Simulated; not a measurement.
# Li5Mg5, r2SCAN: a self-consistent calculation at fixed positions

Program: an electronic-structure code (development build), plane waves with its own PAW datasets. The cell is a slab in vacuum. It was generated, and needn't be a real material.

## Input

Lengths are in Å, energies in eV and positions fractional. Keys for the starting density, mixing and convergence are left out.

```yaml
crystal:
  lattice:
    - [4.457341, 0.0, 0.0]
    - [0.005744, -3.151715, 0.0]
    - [0.0, 0.0, 26.02564975]
  atoms:
    - { symbol: Li, position: [0.334913, 0.56057, 0.32660088] }
    - { symbol: Li, position: [0.81585, 0.545724, 0.41625098] }
    - { symbol: Li, position: [0.228079, 0.414829, 0.5121306] }
    - { symbol: Li, position: [0.765297, 0.51045, 0.5840659] }
    - { symbol: Li, position: [0.270786, 0.553359, 0.67339913] }
    - { symbol: Mg, position: [0.750662, 0.938508, 0.33290466] }
    - { symbol: Mg, position: [0.245331, 0.992333, 0.40667853] }
    - { symbol: Mg, position: [0.776213, 0.995765, 0.49630883] }
    - { symbol: Mg, position: [0.295583, 0.959263, 0.57484334] }
    - { symbol: Mg, position: [0.732986, 0.948258, 0.66713907] }
kpoints:
  mp_grid: { grid: [4, 6, 1], shift: [0.5, 0.0, 0.0] }
magnetization:
  spin_polarized: false
scf:
  occupations: { method: gaussian, width: 0.0284 }
  lower_state_search: "off"
hamiltonian:
  pseudopotentials: { kind: paw }
  xc: r2scan
efield:
  axis: 3
  dipole_correction: true
  amplitude: 0.047
basis:
  ecutwfc: 500
```

## Result

- Free energy: -10653.4547 eV per cell, -1065.3455 eV per atom (its zero depends on the PAW datasets)
- Energy extrapolated to zero smearing: -10653.4546 eV per cell
- Valence electrons: 65
- k-points at the start of the run: 12
- Spin: not polarised

Electrons near each atom are the smooth valence density's integral over a sphere (radii in Å: Li 1.40, Mg 1.40). The spheres may overlap, only waves up to 11 Å⁻¹ are summed, and the values aren't ionic charges.

| Atom | Electrons |
|---|---|
| Li 1 | 2.86 |
| Li 2 | 3.01 |
| Li 3 | 3.06 |
| Li 4 | 2.96 |
| Li 5 | 2.72 |
| Mg 6 | 9.01 |
| Mg 7 | 9.05 |
| Mg 8 | 9.06 |
| Mg 9 | 9.12 |
| Mg 10 | 8.94 |

Long-wave Fourier components of the smooth valence density, as its integral over the cell times exp(-iG·r), in electrons:

| h k l | d, Å | Re | Im |
|---|---|---|---|
| 0 0 1 | 26.026 | -47.8 | -1.00 |
| 0 0 2 | 13.013 | 11.9 | 1.12 |
| 0 0 3 | 8.675 | 12.5 | 0.03 |
| 0 0 4 | 6.506 | -11.0 | -2.12 |
| 0 0 5 | 5.205 | -3.97 | 4.28 |
| 1 0 0 | 4.457 | -1.59 | 6.34 |
| 1 0 1 | 4.393 | -0.06 | -3.49 |
| 1 0 -1 | 4.393 | 0.67 | -0.42 |
| 0 0 6 | 4.338 | 11.0 | -5.52 |
| 1 0 2 | 4.217 | 2.54 | -2.88 |
| 1 0 -2 | 4.217 | 1.87 | -8.39 |
| 1 0 3 | 3.965 | -2.88 | 2.62 |
| 1 0 -3 | 3.965 | -3.96 | 9.16 |
| 0 0 7 | 3.718 | -2.50 | 5.07 |

This state isn't known to be the ground state.
